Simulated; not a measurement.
# Dy10Si6, PBE: a self-consistent calculation at fixed positions

Program: an electronic-structure code (development build), plane waves with its own PAW datasets. The cell matches entry 1536977 of the Crystallography Open Database, at 1.038 times its volume per atom.

## Input

Lengths are in Å, energies in eV and positions fractional. Keys for the starting density, mixing and convergence are left out.

```yaml
crystal:
  lattice:
    - [4.257464, 7.37414, 0.0]
    - [-4.257464, 7.37414, 0.0]
    - [0.0, 0.0, 6.391765]
  atoms:
    - { symbol: Dy, position: [0.6667, 0.6666, 0.0] }
    - { symbol: Dy, position: [0.3334, 0.3333, 0.5] }
    - { symbol: Dy, position: [0.3333, 0.3334, 0.0] }
    - { symbol: Dy, position: [0.6666, 0.6667, 0.5] }
    - { symbol: Dy, position: [0.24375, 0.75625, 0.25] }
    - { symbol: Dy, position: [0.24375, 0.0, 0.75] }
    - { symbol: Dy, position: [0.0, 0.24375, 0.25] }
    - { symbol: Dy, position: [0.75625, 0.24375, 0.75] }
    - { symbol: Dy, position: [0.75625, 0.0, 0.25] }
    - { symbol: Dy, position: [0.0, 0.75625, 0.75] }
    - { symbol: Si, position: [0.6065, 0.3935, 0.25] }
    - { symbol: Si, position: [0.6065, 0.0, 0.75] }
    - { symbol: Si, position: [0.0, 0.6065, 0.25] }
    - { symbol: Si, position: [0.3935, 0.6065, 0.75] }
    - { symbol: Si, position: [0.3935, 0.0, 0.25] }
    - { symbol: Si, position: [0.0, 0.3935, 0.75] }
kpoints:
  mp_grid: { grid: [3, 3, 3], shift: [0.0, 0.0, 0.0] }
magnetization:
  spin_polarized: false
scf:
  occupations: { method: fermi_dirac }
  lower_state_search: "off"
hamiltonian:
  pseudopotentials: { kind: paw }
  xc: pbe
basis:
  ecutwfc: 420
```

## Result

- Free energy: -109842.6919 eV per cell, -6865.1682 eV per atom (its zero depends on the PAW datasets)
- Energy extrapolated to zero smearing: -109838.9823 eV per cell
- Valence electrons: 224
- k-points at the start of the run: 10
- Spin: not polarised

Electrons near each atom are the smooth valence density's integral over a sphere (radii in Å: Dy 1.40, Si 1.40). The spheres may overlap, only waves up to 11 Å⁻¹ are summed, and the values aren't ionic charges.

| Atom | Electrons |
|---|---|
| Dy 1 | 17.95 |
| Dy 2 | 17.95 |
| Dy 3 | 17.95 |
| Dy 4 | 17.95 |
| Dy 5 | 17.88 |
| Dy 6 | 17.88 |
| Dy 7 | 17.88 |
| Dy 8 | 17.88 |
| Dy 9 | 17.88 |
| Dy 10 | 17.88 |
| Si 11 | 3.24 |
| Si 12 | 3.24 |
| Si 13 | 3.24 |
| Si 14 | 3.24 |
| Si 15 | 3.24 |
| Si 16 | 3.24 |

Long-wave Fourier components of the smooth valence density, as its integral over the cell times exp(-iG·r), in electrons:

| h k l | d, Å | Re | Im |
|---|---|---|---|
| 0 1 0 | 7.374 | -0.99 | 0.00 |
| 1 0 0 | 7.374 | -0.99 | 0.00 |
| 1 1 0 | 7.374 | -0.97 | 0.00 |
| 1 -1 0 | 4.258 | 27.5 | 0.00 |
| 1 2 0 | 4.258 | 27.5 | 0.00 |
| 2 1 0 | 4.258 | 27.5 | 0.00 |
| 0 2 0 | 3.687 | -52.3 | 0.00 |
| 2 0 0 | 3.687 | -52.3 | 0.00 |
| 2 2 0 | 3.687 | -52.3 | 0.00 |
| 1 -1 1 | 3.543 | 46.6 | 0.00 |
| 1 -1 -1 | 3.543 | -46.6 | 0.00 |
| 1 2 1 | 3.543 | 46.6 | 0.00 |
| 1 2 -1 | 3.543 | -46.6 | 0.00 |
| 2 1 1 | 3.543 | -46.6 | 0.00 |

This state isn't known to be the ground state.
